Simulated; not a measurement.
# H2O2CdC2, r2SCAN: a self-consistent calculation at fixed positions

Program: an electronic-structure code (development build), plane waves with its own PAW datasets. The cell is a known structure type with other elements put in, then strained and with its atoms displaced. It was generated, and needn't be a real material.

## Input

Lengths are in Å, energies in eV and positions fractional. Keys for the starting density, mixing and convergence are left out.

```yaml
crystal:
  lattice:
    - [2.77166, -0.015214, -0.022088]
    - [-1.399006, 2.480998, 0.017168]
    - [-0.234782, 0.07516, 29.336711]
  atoms:
    - { symbol: H, position: [0.674353, 0.335135, 0.383993] }
    - { symbol: O, position: [0.670387, 0.339481, 0.416627] }
    - { symbol: Cd, position: [0.993038, 0.996493, 0.458065] }
    - { symbol: O, position: [0.325594, 0.661584, 0.49868] }
    - { symbol: H, position: [0.339518, 0.654156, 0.53152] }
    - { symbol: C, position: [0.333531, 0.675882, 0.619128] }
    - { symbol: C, position: [0.667672, 0.326595, 0.617149] }
kpoints:
  mp_grid: { grid: [7, 7, 1], shift: [0.5, 0.0, 0.0] }
magnetization:
  spin_polarized: false
scf:
  occupations: { method: fermi_dirac }
  lower_state_search: "off"
hamiltonian:
  pseudopotentials: { kind: paw }
  xc: r2scan
basis:
  ecutwfc: 500
```

## Result

- Free energy: -9935.1373 eV per cell, -1419.3053 eV per atom (its zero depends on the PAW datasets)
- Energy extrapolated to zero smearing: -9935.1241 eV per cell
- Valence electrons: 42
- k-points at the start of the run: 25
- Spin: not polarised

Electrons near each atom are the smooth valence density's integral over a sphere (radii in Å: H 0.66, O 0.95, Cd 1.40, C 1.06). The spheres may overlap, only waves up to 11 Å⁻¹ are summed, and the values aren't ionic charges.

| Atom | Electrons |
|---|---|
| H 1 | 1.08 |
| O 2 | 6.06 |
| Cd 3 | 19.89 |
| O 4 | 6.07 |
| H 5 | 1.05 |
| C 6 | 3.89 |
| C 7 | 3.89 |

Long-wave Fourier components of the smooth valence density, as its integral over the cell times exp(-iG·r), in electrons:

| h k l | d, Å | Re | Im |
|---|---|---|---|
| 0 0 1 | 29.334 | -38.0 | -3.30 |
| 0 0 2 | 14.667 | 27.6 | 7.93 |
| 0 0 3 | 9.778 | -15.0 | -13.9 |
| 0 0 4 | 7.333 | 4.70 | 19.7 |
| 0 0 5 | 5.867 | 0.81 | -22.8 |
| 0 0 6 | 4.889 | -1.80 | 21.8 |
| 0 0 7 | 4.191 | 0.53 | -16.8 |
| 0 0 8 | 3.667 | 0.41 | 9.69 |
| 0 0 9 | 3.259 | 0.41 | -3.10 |
| 0 0 10 | 2.933 | -2.81 | -1.03 |
| 0 0 11 | 2.667 | 5.51 | 2.24 |
| 0 1 0 | 2.473 | 5.45 | 0.27 |
| 0 1 1 | 2.466 | -7.68 | -3.74 |
| 0 1 -1 | 2.463 | -3.92 | 2.20 |

This state isn't known to be the ground state.
